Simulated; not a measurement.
# Ag4Te8Ga4SbCl6Rb2, a composed functional: a self-consistent calculation at fixed positions

Program: an electronic-structure code (development build), plane waves with its own PAW datasets. The cell is a stack of two films. It was generated, and needn't be a real material.

## Input

Lengths are in Å, energies in eV and positions fractional. Keys for the starting density, mixing and convergence are left out.

```yaml
crystal:
  lattice:
    - [7.379922, 0.005887, 0.156816]
    - [3.156393, 6.395497, 0.01075]
    - [0.374379, -0.164697, 17.429921]
  atoms:
    - { symbol: Ag, position: [0.695164, 0.548734, 0.058806] }
    - { symbol: Ag, position: [0.138814, 0.318411, 0.36866] }
    - { symbol: Ag, position: [0.309673, 0.250598, 0.136098] }
    - { symbol: Ag, position: [0.739356, 0.032568, 0.452613] }
    - { symbol: Te, position: [0.605985, 0.851163, 0.177126] }
    - { symbol: Te, position: [0.046743, 0.624663, 0.485167] }
    - { symbol: Te, position: [0.998292, 0.147551, 0.094188] }
    - { symbol: Te, position: [0.441479, 0.906282, 0.41266] }
    - { symbol: Te, position: [0.408753, 0.450803, 0.011957] }
    - { symbol: Te, position: [0.812433, 0.242679, 0.329788] }
    - { symbol: Te, position: [0.229019, 0.537346, 0.254848] }
    - { symbol: Te, position: [0.66027, 0.347886, 0.569056] }
    - { symbol: Ga, position: [0.913942, 0.95699, 0.209698] }
    - { symbol: Ga, position: [0.342181, 0.721038, 0.527539] }
    - { symbol: Ga, position: [0.525792, 0.63981, 0.292254] }
    - { symbol: Ga, position: [0.967187, 0.42625, 0.608598] }
    - { symbol: Sb, position: [0.44526, 0.045821, 0.949931] }
    - { symbol: Cl, position: [0.589632, 0.203286, 0.865929] }
    - { symbol: Cl, position: [0.946154, 0.029796, 0.679041] }
    - { symbol: Cl, position: [0.957187, 0.556579, 0.691272] }
    - { symbol: Cl, position: [0.595351, 0.734233, 0.859444] }
    - { symbol: Cl, position: [0.445877, 0.554606, 0.678981] }
    - { symbol: Cl, position: [0.115044, 0.207934, 0.864828] }
    - { symbol: Rb, position: [0.439756, 0.047642, 0.686284] }
    - { symbol: Rb, position: [0.095536, 0.718736, 0.860797] }
kpoints:
  mp_grid: { grid: [3, 3, 1], shift: [0.5, 0.5, 0.0] }
magnetization:
  spin_polarized: false
scf:
  occupations: { method: methfessel_paxton, width: 0.0271 }
  lower_state_search: "off"
hamiltonian:
  pseudopotentials: { kind: paw }
  xc: { exchange: rpw86, correlation: lyp }
basis:
  ecutwfc: 420
```

## Result

- Free energy: -121733.3262 eV per cell, -4869.3330 eV per atom (its zero depends on the PAW datasets)
- Energy extrapolated to zero smearing: -121733.3255 eV per cell
- Valence electrons: 331
- k-points at the start of the run: 5
- Spin: not polarised

Electrons near each atom are the smooth valence density's integral over a sphere (radii in Å: Ag 1.40, Te 1.40, Ga 1.40, Sb 1.40, Cl 1.28, Rb 1.40). The spheres may overlap, only waves up to 11 Å⁻¹ are summed, and the values aren't ionic charges.

| Atom | Electrons |
|---|---|
| Ag 1 | 18.00 |
| Ag 2 | 18.03 |
| Ag 3 | 18.05 |
| Ag 4 | 18.03 |
| Te 5 | 14.11 |
| Te 6 | 14.12 |
| Te 7 | 14.10 |
| Te 8 | 14.16 |
| Te 9 | 14.13 |
| Te 10 | 14.11 |
| Te 11 | 14.10 |
| Te 12 | 14.09 |
| Ga 13 | 11.85 |
| Ga 14 | 11.90 |
| Ga 15 | 11.93 |
| Ga 16 | 13.06 |
| Sb 17 | 12.93 |
| Cl 18 | 6.26 |
| Cl 19 | 6.15 |
| Cl 20 | 6.82 |
| Cl 21 | 6.20 |
| Cl 22 | 6.21 |
| Cl 23 | 6.13 |
| Rb 24 | 7.41 |
| Rb 25 | 7.41 |

Long-wave Fourier components of the smooth valence density, as its integral over the cell times exp(-iG·r), in electrons:

| h k l | d, Å | Re | Im |
|---|---|---|---|
| 0 0 1 | 17.416 | -17.9 | -57.5 |
| 0 0 2 | 8.708 | 24.7 | -12.4 |
| 1 0 0 | 6.610 | -19.9 | 0.67 |
| 0 1 0 | 6.392 | -16.2 | -22.7 |
| 1 0 1 | 6.277 | -29.6 | -9.03 |
| 1 1 0 | 6.158 | -10.8 | -4.70 |
| 1 0 -1 | 6.087 | -23.5 | -11.7 |
| 0 1 -1 | 6.037 | 12.0 | -7.82 |
| 0 1 1 | 5.965 | -2.53 | -17.2 |
| 1 1 1 | 5.853 | -13.4 | -5.76 |
| 0 0 3 | 5.805 | -2.53 | -4.12 |
| 1 1 -1 | 5.760 | -11.2 | -14.1 |
| 1 0 2 | 5.387 | -6.47 | -0.03 |
| 0 1 -2 | 5.199 | -1.10 | -28.3 |

This state isn't known to be the ground state.
